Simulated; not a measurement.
# I6RbBr, LDA with spin-orbit coupling: a self-consistent calculation at fixed positions

Program: an electronic-structure code (development build), plane waves with its own PAW datasets. The cell is a known structure type with other elements put in, then strained and with its atoms displaced. It was generated, and needn't be a real material.

## Input

Lengths are in Å, energies in eV and positions fractional. Keys for the starting density, mixing and convergence are left out.

```yaml
crystal:
  lattice:
    - [7.040932, -0.003347, -0.128262]
    - [-0.800498, 7.114607, -0.052027]
    - [-0.923143, -0.97394, 6.795181]
  atoms:
    - { symbol: I, position: [0.079547, 0.819206, 0.697904] }
    - { symbol: I, position: [0.720087, 0.075676, 0.80397] }
    - { symbol: I, position: [0.80354, 0.71644, 0.081144] }
    - { symbol: I, position: [0.924963, 0.199825, 0.3063] }
    - { symbol: I, position: [0.303764, 0.952994, 0.160828] }
    - { symbol: I, position: [0.210764, 0.310245, 0.89202] }
    - { symbol: Rb, position: [0.478493, 0.51723, 0.499076] }
    - { symbol: Br, position: [0.014039, 0.014153, 0.991535] }
kpoints:
  mp_grid: { grid: [3, 3, 3], shift: [0.0, 0.0, 0.5] }
magnetization:
  noncollinear: true
  spin_orbit: true
scf:
  occupations: { method: fermi_dirac }
hamiltonian:
  pseudopotentials: { kind: paw_fr }
  xc: lda
basis:
  ecutwfc: 420
```

## Result

- Free energy: -50014.8999 eV per cell, -6251.8625 eV per atom (its zero depends on the PAW datasets)
- Energy extrapolated to zero smearing: -50014.8583 eV per cell
- Valence electrons: 118
- k-points at the start of the run: 14
- Spin: spinor wavefunctions, with every site's spin moment under 0.01 μB

Electrons near each atom are the smooth valence density's integral over a sphere (radii in Å: I 1.40, Rb 1.40, Br 1.40). The spheres may overlap, only waves up to 11 Å⁻¹ are summed, and the values aren't ionic charges.

| Atom | Electrons |
|---|---|
| I 1 | 15.16 |
| I 2 | 15.23 |
| I 3 | 15.07 |
| I 4 | 15.09 |
| I 5 | 15.28 |
| I 6 | 15.08 |
| Rb 7 | 7.40 |
| Br 8 | 6.78 |

Long-wave Fourier components of the smooth valence density, as its integral over the cell times exp(-iG·r), in electrons:

| h k l | d, Å | Re | Im |
|---|---|---|---|
| 0 1 0 | 7.032 | 28.8 | -2.22 |
| 1 0 0 | 6.898 | 26.1 | -1.65 |
| 0 0 1 | 6.768 | 26.3 | 3.95 |
| 1 0 -1 | 5.297 | 3.32 | -2.62 |
| 1 -1 0 | 5.294 | 14.6 | 2.14 |
| 0 1 -1 | 5.294 | 12.8 | 0.87 |
| 1 1 0 | 4.623 | 7.28 | 0.79 |
| 0 1 1 | 4.544 | 11.3 | 1.58 |
| 1 0 1 | 4.469 | 8.43 | 0.43 |
| 1 1 -1 | 4.262 | 10.1 | -3.70 |
| 1 -1 -1 | 4.201 | 12.4 | -5.18 |
| 1 -1 1 | 4.139 | 7.87 | -2.35 |
| 0 2 0 | 3.516 | -11.1 | 0.59 |
| 1 1 1 | 3.488 | -59.1 | 3.03 |

This state isn't known to be the ground state.
